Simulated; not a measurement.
# Ce12Ru4, PBEsol: a self-consistent calculation at fixed positions

Program: an electronic-structure code (development build), plane waves with its own PAW datasets. The cell is strained, with displaced atoms. It was generated, and needn't be a real material.

## Input

Lengths are in Å, energies in eV and positions fractional. Keys for the starting density, mixing and convergence are left out.

```yaml
crystal:
  lattice:
    - [7.1855057, -0.02214531, -0.03480207]
    - [-0.03016007, 9.78455376, -0.00365678]
    - [-0.03084707, -0.00237989, 6.35148097]
  atoms:
    - { symbol: Ce, position: [0.17372592, 0.06896427, 0.66554662] }
    - { symbol: Ce, position: [0.32855067, 0.932998, 0.17031462] }
    - { symbol: Ce, position: [0.67047434, 0.43087332, 0.83368376] }
    - { symbol: Ce, position: [0.82513726, 0.56463792, 0.33602139] }
    - { symbol: Ce, position: [0.82582483, 0.93735468, 0.33061358] }
    - { symbol: Ce, position: [0.67479317, 0.06752051, 0.83659869] }
    - { symbol: Ce, position: [0.32996301, 0.56647938, 0.17183568] }
    - { symbol: Ce, position: [0.17889715, 0.43643877, 0.66632567] }
    - { symbol: Ce, position: [0.04491647, 0.2535565, 0.15408955] }
    - { symbol: Ce, position: [0.4514606, 0.74923894, 0.65048686] }
    - { symbol: Ce, position: [0.54903137, 0.25145393, 0.35025559] }
    - { symbol: Ce, position: [0.95614979, 0.74925367, 0.8552988] }
    - { symbol: Ru, position: [0.36232073, 0.25036948, 0.96352995] }
    - { symbol: Ru, position: [0.13712204, 0.75195955, 0.46542411] }
    - { symbol: Ru, position: [0.87120966, 0.24890457, 0.54035459] }
    - { symbol: Ru, position: [0.63500756, 0.75522653, 0.03522472] }
kpoints:
  mp_grid: { grid: [3, 2, 3], shift: [0.0, 0.5, 0.0] }
magnetization:
  spin_polarized: false
scf:
  occupations: { method: fermi_dirac }
  lower_state_search: "off"
hamiltonian:
  pseudopotentials: { kind: paw }
  xc: pbesol
basis:
  ecutwfc: 420
```

## Result

- Free energy: -101085.2427 eV per cell, -6317.8277 eV per atom (its zero depends on the PAW datasets)
- Energy extrapolated to zero smearing: -101084.1382 eV per cell
- Valence electrons: 208
- k-points at the start of the run: 9
- Spin: not polarised

Electrons near each atom are the smooth valence density's integral over a sphere (radii in Å: Ce 1.40, Ru 1.40). The spheres may overlap, only waves up to 11 Å⁻¹ are summed, and the values aren't ionic charges.

| Atom | Electrons |
|---|---|
| Ce 1 | 9.41 |
| Ce 2 | 9.40 |
| Ce 3 | 9.40 |
| Ce 4 | 9.39 |
| Ce 5 | 9.40 |
| Ce 6 | 9.39 |
| Ce 7 | 9.40 |
| Ce 8 | 9.41 |
| Ce 9 | 9.52 |
| Ce 10 | 9.55 |
| Ce 11 | 9.51 |
| Ce 12 | 9.50 |
| Ru 13 | 15.30 |
| Ru 14 | 15.31 |
| Ru 15 | 15.30 |
| Ru 16 | 15.30 |

Long-wave Fourier components of the smooth valence density, as its integral over the cell times exp(-iG·r), in electrons:

| h k l | d, Å | Re | Im |
|---|---|---|---|
| 0 1 0 | 9.784 | 0.25 | -0.54 |
| 1 0 0 | 7.185 | -0.21 | -0.70 |
| 0 0 1 | 6.351 | -0.21 | -0.11 |
| 1 -1 0 | 5.809 | -0.14 | 1.48 |
| 1 1 0 | 5.774 | 0.68 | -0.05 |
| 0 1 -1 | 5.329 | -8.12 | 0.44 |
| 0 1 1 | 5.325 | 9.17 | -0.07 |
| 0 2 0 | 4.892 | -41.5 | 1.06 |
| 1 0 -1 | 4.782 | -30.8 | 0.84 |
| 1 0 1 | 4.736 | -29.9 | 1.34 |
| 1 -1 -1 | 4.302 | 30.2 | -0.30 |
| 1 1 -1 | 4.290 | -31.2 | 0.96 |
| 1 -1 1 | 4.271 | 30.5 | 0.10 |
| 1 1 1 | 4.255 | -31.6 | 1.59 |

This state isn't known to be the ground state.
